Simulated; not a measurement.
# EuO2Se6, a composed functional: a self-consistent calculation at fixed positions

Program: an electronic-structure code (development build), plane waves with its own PAW datasets. The cell is a known structure type with other elements put in, then strained and with its atoms displaced. It was generated, and needn't be a real material.

## Input

Lengths are in Å, energies in eV and positions fractional. Keys for the starting density, mixing and convergence are left out.

```yaml
crystal:
  lattice:
    - [0.014687, 5.247677, -0.003662]
    - [3.826016, 0.010733, -0.005928]
    - [1.936176, 2.636349, -10.22844]
  atoms:
    - { symbol: Eu, position: [0.002829, 0.999298, 0.996384] }
    - { symbol: O, position: [0.322412, 0.823125, 0.359] }
    - { symbol: O, position: [0.682376, 0.187006, 0.64008] }
    - { symbol: Se, position: [0.2273, 0.222334, 0.547876] }
    - { symbol: Se, position: [0.765162, 0.776619, 0.457081] }
    - { symbol: Se, position: [0.630831, 0.390513, 0.205067] }
    - { symbol: Se, position: [0.153119, 0.402871, 0.212427] }
    - { symbol: Se, position: [0.361588, 0.604152, 0.793805] }
    - { symbol: Se, position: [0.850985, 0.595368, 0.790238] }
kpoints:
  mp_grid: { grid: [4, 5, 2], shift: [0.0, 0.0, 0.0] }
magnetization:
  spin_polarized: false
scf:
  occupations: { method: fermi_dirac }
  lower_state_search: "off"
hamiltonian:
  pseudopotentials: { kind: paw }
  xc: { exchange: { pbe: 0.76, rpw86: 0.24 }, correlation: vwn5 }
basis:
  ecutwfc: 420
```

## Result

- Free energy: -43088.3214 eV per cell, -4787.5913 eV per atom (its zero depends on the PAW datasets)
- Energy extrapolated to zero smearing: -43087.9709 eV per cell
- Valence electrons: 125
- k-points at the start of the run: 22
- Spin: not polarised

Electrons near each atom are the smooth valence density's integral over a sphere (radii in Å: Eu 1.40, O 0.95, Se 1.40). The spheres may overlap, only waves up to 11 Å⁻¹ are summed, and the values aren't ionic charges.

| Atom | Electrons |
|---|---|
| Eu 1 | 14.71 |
| O 2 | 5.30 |
| O 3 | 5.29 |
| Se 4 | 14.41 |
| Se 5 | 14.40 |
| Se 6 | 14.87 |
| Se 7 | 14.85 |
| Se 8 | 14.88 |
| Se 9 | 14.87 |

Long-wave Fourier components of the smooth valence density, as its integral over the cell times exp(-iG·r), in electrons:

| h k l | d, Å | Re | Im |
|---|---|---|---|
| 0 0 1 | 10.224 | -5.13 | 0.77 |
| 0 0 2 | 5.112 | -13.5 | 0.14 |
| 1 0 1 | 5.085 | 10.2 | 0.95 |
| 1 0 0 | 5.081 | 9.77 | -0.74 |
| 1 0 2 | 4.161 | 12.6 | 1.77 |
| 1 0 -1 | 4.155 | 12.8 | -1.63 |
| 0 1 1 | 3.763 | -20.0 | -0.22 |
| 0 1 0 | 3.759 | -19.9 | -0.48 |
| 0 0 3 | 3.408 | -29.4 | 1.71 |
| 0 1 2 | 3.341 | 10.6 | 1.04 |
| 0 1 -1 | 3.332 | 8.07 | 0.15 |
| 1 0 3 | 3.228 | 22.6 | 0.04 |
| 1 0 -2 | 3.224 | 17.8 | 0.32 |
| 1 1 1 | 3.100 | 27.4 | 0.81 |

A later search on this cell and these settings reached a state 2.8 meV per atom lower, so the state above isn't the ground state.
